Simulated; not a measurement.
# ZnC, PBE: a self-consistent calculation at fixed positions

Program: an electronic-structure code (development build), plane waves with its own PAW datasets. The cell is a known structure type with other elements put in, then strained and with its atoms displaced. It was generated, and needn't be a real material.

## Input

Lengths are in Å, energies in eV and positions fractional. Keys for the starting density, mixing and convergence are left out.

```yaml
crystal:
  lattice:
    - [-0.001833, 2.324366, 2.414218]
    - [2.236382, 0.030807, 2.381578]
    - [2.282354, 2.337698, -0.015165]
  atoms:
    - { symbol: Zn, position: [0.367177, 0.230924, 0.175941] }
    - { symbol: C, position: [0.927598, 0.008006, 0.019206] }
kpoints:
  mp_grid: { grid: [7, 7, 7], shift: [0.5, 0.5, 0.0] }
magnetization:
  spin_polarized: false
scf:
  occupations: { method: fermi_dirac }
  lower_state_search: "off"
hamiltonian:
  pseudopotentials: { kind: paw }
  xc: pbe
basis:
  ecutwfc: 420
```

## Result

- Free energy: -3564.1361 eV per cell, -1782.0680 eV per atom (its zero depends on the PAW datasets)
- Energy extrapolated to zero smearing: -3564.1136 eV per cell
- Valence electrons: 16
- k-points at the start of the run: 172
- Spin: not polarised

Electrons near each atom are the smooth valence density's integral over a sphere (radii in Å: Zn 1.40, C 1.06). The spheres may overlap, only waves up to 11 Å⁻¹ are summed, and the values aren't ionic charges.

| Atom | Electrons |
|---|---|
| Zn 1 | 12.35 |
| C 2 | 3.98 |

Long-wave Fourier components of the smooth valence density, as its integral over the cell times exp(-iG·r), in electrons:

| h k l | d, Å | Re | Im |
|---|---|---|---|
| 0 0 1 | 2.714 | 5.63 | -7.28 |
| 1 0 0 | 2.691 | -3.49 | -4.82 |
| 1 1 1 | 2.690 | 3.17 | 8.31 |
| 0 1 0 | 2.642 | 2.93 | -7.77 |
| 1 1 0 | 2.405 | -4.35 | 4.93 |
| 1 0 1 | 2.315 | -5.31 | 2.47 |
| 0 1 1 | 2.260 | -4.28 | -4.15 |
| 2 1 1 | 1.674 | 3.78 | -3.70 |
| 1 0 -1 | 1.664 | 2.40 | -4.58 |
| 0 1 -1 | 1.662 | 5.70 | -1.75 |
| 1 1 2 | 1.633 | 5.67 | 1.73 |
| 1 2 1 | 1.630 | 5.85 | -0.01 |
| 1 -1 0 | 1.602 | 3.75 | -3.58 |
| 2 1 0 | 1.445 | 4.63 | 1.30 |

This state isn't known to be the ground state.
